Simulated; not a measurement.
# Yb2P2, r2SCAN: a self-consistent calculation at fixed positions

Program: an electronic-structure code (development build), plane waves with its own PAW datasets. The cell is a known structure type with other elements put in, at an estimated volume. It was generated, and needn't be a real material.

## Input

Lengths are in Å, energies in eV and positions fractional. Keys for the starting density, mixing and convergence are left out.

```yaml
crystal:
  lattice:
    - [5.53613404, 2.76806702, 2.76806702]
    - [2.76806702, 5.53613404, 2.76806702]
    - [2.76806702, 2.76806702, 5.53613404]
  atoms:
    - { symbol: Yb, position: [0.0, 0.0, 0.0], spin: 1.0 }
    - { symbol: Yb, position: [0.5, 0.5, 0.5], spin: -1.0 }
    - { symbol: P, position: [0.25, 0.25, 0.25] }
    - { symbol: P, position: [0.75, 0.75, 0.75] }
kpoints:
  mp_grid: { grid: [5, 5, 5], shift: [0.0, 0.0, 0.0] }
magnetization:
  spin_polarized: true
scf:
  occupations: { method: gaussian, width: 0.0682 }
hamiltonian:
  pseudopotentials: { kind: paw }
  xc: r2scan
basis:
  ecutwfc: 500
```

## Result

- Free energy: -29135.8006 eV per cell, -7283.9501 eV per atom (its zero depends on the PAW datasets)
- Energy extrapolated to zero smearing: -29135.7892 eV per cell
- Valence electrons: 58
- k-points at the start of the run: 63 (the crystal's symmetry wasn't imposed)
- Spin: collinear
- Total spin moment of the cell: about 0.0 μB

Electrons near each atom are the smooth valence density's integral over a sphere (radii in Å: Yb 1.40, P 1.39). The spheres may overlap, only waves up to 11 Å⁻¹ are summed, and the values aren't ionic charges. The spin moments are the program's own, from other spheres that don't overlap.

| Atom | Electrons | Spin moment, μB |
|---|---|---|
| Yb 1 | 22.04 | 0.59 |
| Yb 2 | 22.04 | -0.59 |
| P 3 | 4.69 | 0.00 |
| P 4 | 4.69 | 0.00 |

Long-wave Fourier components of the smooth valence density, as its integral over the cell times exp(-iG·r), in electrons:

| h k l | d, Å | Re | Im |
|---|---|---|---|
| 0 1 1 | 3.196 | 29.7 | 0.00 |
| 1 0 1 | 3.196 | 29.7 | 0.00 |
| 1 1 0 | 3.196 | 29.7 | 0.00 |
| 2 2 2 | 3.196 | 29.7 | 0.00 |
| 1 1 2 | 2.768 | 34.1 | 0.00 |
| 1 2 1 | 2.768 | 34.1 | 0.00 |
| 2 1 1 | 2.768 | 34.1 | 0.00 |
| 0 1 -1 | 1.957 | 23.5 | 0.00 |
| 1 0 -1 | 1.957 | 23.5 | 0.00 |
| 1 -1 0 | 1.957 | 23.5 | 0.00 |
| 2 3 3 | 1.957 | 23.5 | 0.00 |
| 3 2 3 | 1.957 | 23.5 | 0.00 |
| 3 3 2 | 1.957 | 23.5 | 0.00 |
| 3 2 1 | 1.669 | 19.1 | 0.00 |

This state isn't known to be the ground state.
